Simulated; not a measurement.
# Cd2Rh4Cr8, r2SCAN: a self-consistent calculation at fixed positions

Program: an electronic-structure code (development build), plane waves with its own PAW datasets. The cell is a known structure type with other elements put in, at an estimated volume. It was generated, and needn't be a real material.

## Input

Lengths are in Å, energies in eV and positions fractional. Keys for the starting density, mixing and convergence are left out.

```yaml
crystal:
  lattice:
    - [0.0, 4.610028, 4.610028]
    - [4.610028, 0.0, 4.610028]
    - [4.610028, 4.610028, 0.0]
  atoms:
    - { symbol: Cd, position: [0.0, 0.0, 0.0] }
    - { symbol: Cd, position: [0.25, 0.25, 0.25] }
    - { symbol: Rh, position: [0.625, 0.625, 0.625] }
    - { symbol: Rh, position: [0.125, 0.625, 0.625] }
    - { symbol: Rh, position: [0.625, 0.625, 0.125] }
    - { symbol: Rh, position: [0.625, 0.125, 0.625] }
    - { symbol: Cr, position: [0.3912, 0.3912, 0.3912] }
    - { symbol: Cr, position: [0.4236, 0.8588, 0.8588] }
    - { symbol: Cr, position: [0.3912, 0.3912, 0.8264] }
    - { symbol: Cr, position: [0.8588, 0.4236, 0.8588] }
    - { symbol: Cr, position: [0.8264, 0.3912, 0.3912] }
    - { symbol: Cr, position: [0.8588, 0.8588, 0.8588] }
    - { symbol: Cr, position: [0.3912, 0.8264, 0.3912] }
    - { symbol: Cr, position: [0.8588, 0.8588, 0.4236] }
kpoints:
  mp_grid: { grid: [4, 4, 4], shift: [0.0, 0.0, 0.0] }
magnetization:
  spin_polarized: false
scf:
  occupations: { method: fermi_dirac, width: 0.0231 }
  lower_state_search: "off"
hamiltonian:
  pseudopotentials: { kind: paw }
  xc: r2scan
basis:
  ecutwfc: 500
```

## Result

- Free energy: -69226.5277 eV per cell, -4944.7520 eV per atom (its zero depends on the PAW datasets)
- Energy extrapolated to zero smearing: -69226.5155 eV per cell
- Valence electrons: 220
- k-points at the start of the run: 8
- Spin: not polarised

Electrons near each atom are the smooth valence density's integral over a sphere (radii in Å: Cd 1.40, Rh 1.40, Cr 1.40). The spheres may overlap, only waves up to 11 Å⁻¹ are summed, and the values aren't ionic charges.

| Atom | Electrons |
|---|---|
| Cd 1 | 19.54 |
| Cd 2 | 19.54 |
| Rh 3 | 17.69 |
| Rh 4 | 17.69 |
| Rh 5 | 17.69 |
| Rh 6 | 17.69 |
| Cr 7 | 14.54 |
| Cr 8 | 14.54 |
| Cr 9 | 14.54 |
| Cr 10 | 14.54 |
| Cr 11 | 14.54 |
| Cr 12 | 14.54 |
| Cr 13 | 14.54 |
| Cr 14 | 14.54 |

Long-wave Fourier components of the smooth valence density, as its integral over the cell times exp(-iG·r), in electrons:

| h k l | d, Å | Re | Im |
|---|---|---|---|
| 0 0 1 | 5.323 | -13.6 | 13.6 |
| 0 1 0 | 5.323 | -13.6 | 13.6 |
| 1 0 0 | 5.323 | -13.6 | 13.6 |
| 1 1 1 | 5.323 | -13.6 | -13.6 |
| 0 1 -1 | 3.260 | 31.6 | 0.00 |
| 1 0 -1 | 3.260 | 31.6 | 0.00 |
| 1 1 2 | 3.260 | 31.6 | 0.00 |
| 1 2 1 | 3.260 | 31.6 | 0.00 |
| 1 -1 0 | 3.260 | 31.6 | 0.00 |
| 2 1 1 | 3.260 | 31.6 | 0.00 |
| 1 1 -1 | 2.780 | 24.1 | -24.1 |
| 1 2 0 | 2.780 | 24.1 | 24.1 |
| 2 1 0 | 2.780 | 24.1 | 24.1 |
| 2 2 1 | 2.780 | 24.1 | -24.1 |

This state isn't known to be the ground state.
